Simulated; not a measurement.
# KF3CoGaFe3, PBE: a self-consistent calculation at fixed positions

Program: an electronic-structure code (development build), plane waves with its own PAW datasets. The cell is a stack of two films. It was generated, and needn't be a real material.

## Input

Lengths are in Å, energies in eV and positions fractional. Keys for the starting density, mixing and convergence are left out.

```yaml
crystal:
  lattice:
    - [3.927558, 0.033375, -0.03217]
    - [0.033375, 3.978426, 0.086048]
    - [-0.072427, 0.193727, 8.673402]
  atoms:
    - { symbol: K, position: [0.865795, 0.754762, 0.149363] }
    - { symbol: F, position: [0.956041, 0.346993, 0.371933] }
    - { symbol: F, position: [0.345814, 0.847834, 0.394111] }
    - { symbol: F, position: [0.338365, 0.300614, 0.116369] }
    - { symbol: Co, position: [0.332699, 0.311617, 0.368153] }
    - { symbol: Ga, position: [0.209641, 0.233033, 0.874189] }
    - { symbol: Fe, position: [0.730414, 0.146903, 0.687423] }
    - { symbol: Fe, position: [0.689827, 0.65652, 0.864878] }
    - { symbol: Fe, position: [0.140868, 0.642232, 0.703306] }
kpoints:
  mp_grid: { grid: [5, 5, 2], shift: [0.0, 0.5, 0.5] }
magnetization:
  spin_polarized: true
  magnetic_field: -283.94
scf:
  occupations: { method: fermi_dirac }
hamiltonian:
  pseudopotentials: { kind: paw }
  xc: pbe
basis:
  ecutwfc: 420
```

## Result

- Free energy: -26308.3933 eV per cell, -2923.1548 eV per atom (its zero depends on the PAW datasets)
- Energy extrapolated to zero smearing: -26308.2925 eV per cell
- Valence electrons: 108
- k-points at the start of the run: 25
- Spin: collinear
- Total spin moment of the cell: about -10.4 μB

Electrons near each atom are the smooth valence density's integral over a sphere (radii in Å: K 1.40, F 0.96, Co 1.39, Ga 1.40, Fe 1.40). The spheres may overlap, only waves up to 11 Å⁻¹ are summed, and the values aren't ionic charges. The spin moments are the program's own, from other spheres that don't overlap.

| Atom | Electrons | Spin moment, μB |
|---|---|---|
| K 1 | 7.94 | -0.01 |
| F 2 | 7.04 | -0.15 |
| F 3 | 6.72 | -0.08 |
| F 4 | 6.69 | -0.04 |
| Co 5 | 18.37 | -1.80 |
| Ga 6 | 12.33 | 0.04 |
| Fe 7 | 15.41 | -2.78 |
| Fe 8 | 15.70 | -2.42 |
| Fe 9 | 15.68 | -2.37 |

Long-wave Fourier components of the smooth valence density, as its integral over the cell times exp(-iG·r), in electrons:

| h k l | d, Å | Re | Im |
|---|---|---|---|
| 0 0 1 | 8.666 | -2.66 | 16.8 |
| 0 0 2 | 4.333 | -23.9 | 21.4 |
| 0 1 0 | 3.975 | -13.4 | -12.1 |
| 1 0 0 | 3.927 | 0.79 | -11.1 |
| 0 1 1 | 3.675 | -12.4 | 8.35 |
| 1 0 -1 | 3.600 | 14.8 | 2.07 |
| 0 1 -1 | 3.554 | 7.06 | 8.00 |
| 1 0 1 | 3.554 | -14.2 | 14.8 |
| 0 1 2 | 2.996 | 12.2 | -11.4 |
| 1 0 -2 | 2.935 | -20.1 | 5.29 |
| 0 0 3 | 2.889 | 11.1 | -21.1 |
| 1 0 2 | 2.885 | 7.52 | -12.5 |
| 0 1 -2 | 2.867 | -6.03 | 7.25 |
| 1 1 0 | 2.818 | -18.6 | 13.2 |

This state isn't known to be the ground state.
